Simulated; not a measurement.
# Al2HgS4, PBE: a self-consistent calculation at fixed positions

Program: an electronic-structure code (development build), plane waves with its own PAW datasets. The cell is disordered. It was generated, and needn't be a real material.

## Input

Lengths are in Å, energies in eV and positions fractional. Keys for the starting density, mixing and convergence are left out.

```yaml
crystal:
  lattice:
    - [6.207306, 0.7434, -0.922655]
    - [0.882265, 5.57091, 1.100018]
    - [-0.280104, -0.551064, 4.929576]
  atoms:
    - { symbol: Al, position: [0.429159, 0.871379, 0.983969] }
    - { symbol: Hg, position: [0.106301, 0.069864, 0.389972] }
    - { symbol: Al, position: [0.648522, 0.513832, 0.509727] }
    - { symbol: S, position: [0.978358, 0.783901, 0.934773] }
    - { symbol: S, position: [0.093989, 0.565372, 0.487669] }
    - { symbol: S, position: [0.360948, 0.386618, 0.023986] }
    - { symbol: S, position: [0.600355, 0.026278, 0.517171] }
kpoints:
  mp_grid: { grid: [3, 3, 4], shift: [0.0, 0.5, 0.5] }
magnetization:
  spin_polarized: false
scf:
  occupations: { method: fermi_dirac }
  lower_state_search: "off"
hamiltonian:
  pseudopotentials: { kind: paw }
  xc: pbe
basis:
  ecutwfc: 420
```

## Result

- Free energy: -18493.1943 eV per cell, -2641.8849 eV per atom (its zero depends on the PAW datasets)
- Energy extrapolated to zero smearing: -18493.1021 eV per cell
- Valence electrons: 50
- k-points at the start of the run: 18
- Spin: not polarised

Electrons near each atom are the smooth valence density's integral over a sphere (radii in Å: Al 1.40, Hg 1.40, S 1.32). The spheres may overlap, only waves up to 11 Å⁻¹ are summed, and the values aren't ionic charges.

| Atom | Electrons |
|---|---|
| Al 1 | 1.58 |
| Hg 2 | 18.45 |
| Al 3 | 1.54 |
| S 4 | 4.93 |
| S 5 | 4.96 |
| S 6 | 4.99 |
| S 7 | 5.04 |

Long-wave Fourier components of the smooth valence density, as its integral over the cell times exp(-iG·r), in electrons:

| h k l | d, Å | Re | Im |
|---|---|---|---|
| 1 0 0 | 5.963 | 12.7 | -13.1 |
| 0 1 0 | 5.535 | 12.8 | -3.32 |
| 0 0 1 | 4.812 | -13.0 | -9.03 |
| 1 1 0 | 4.711 | 2.50 | -1.82 |
| 1 0 -1 | 4.275 | -1.56 | 9.97 |
| 0 1 1 | 3.893 | -16.7 | -1.70 |
| 1 -1 0 | 3.616 | 11.9 | -4.04 |
| 1 1 -1 | 3.503 | 7.50 | 14.7 |
| 0 1 -1 | 3.417 | -5.38 | 11.7 |
| 1 0 1 | 3.373 | -13.9 | -2.22 |
| 1 -1 -1 | 3.275 | -0.90 | 7.52 |
| 1 1 1 | 3.244 | -9.44 | 6.32 |
| 2 0 0 | 2.981 | 6.80 | -13.7 |
| 2 1 0 | 2.965 | -0.26 | -10.6 |

This state isn't known to be the ground state.
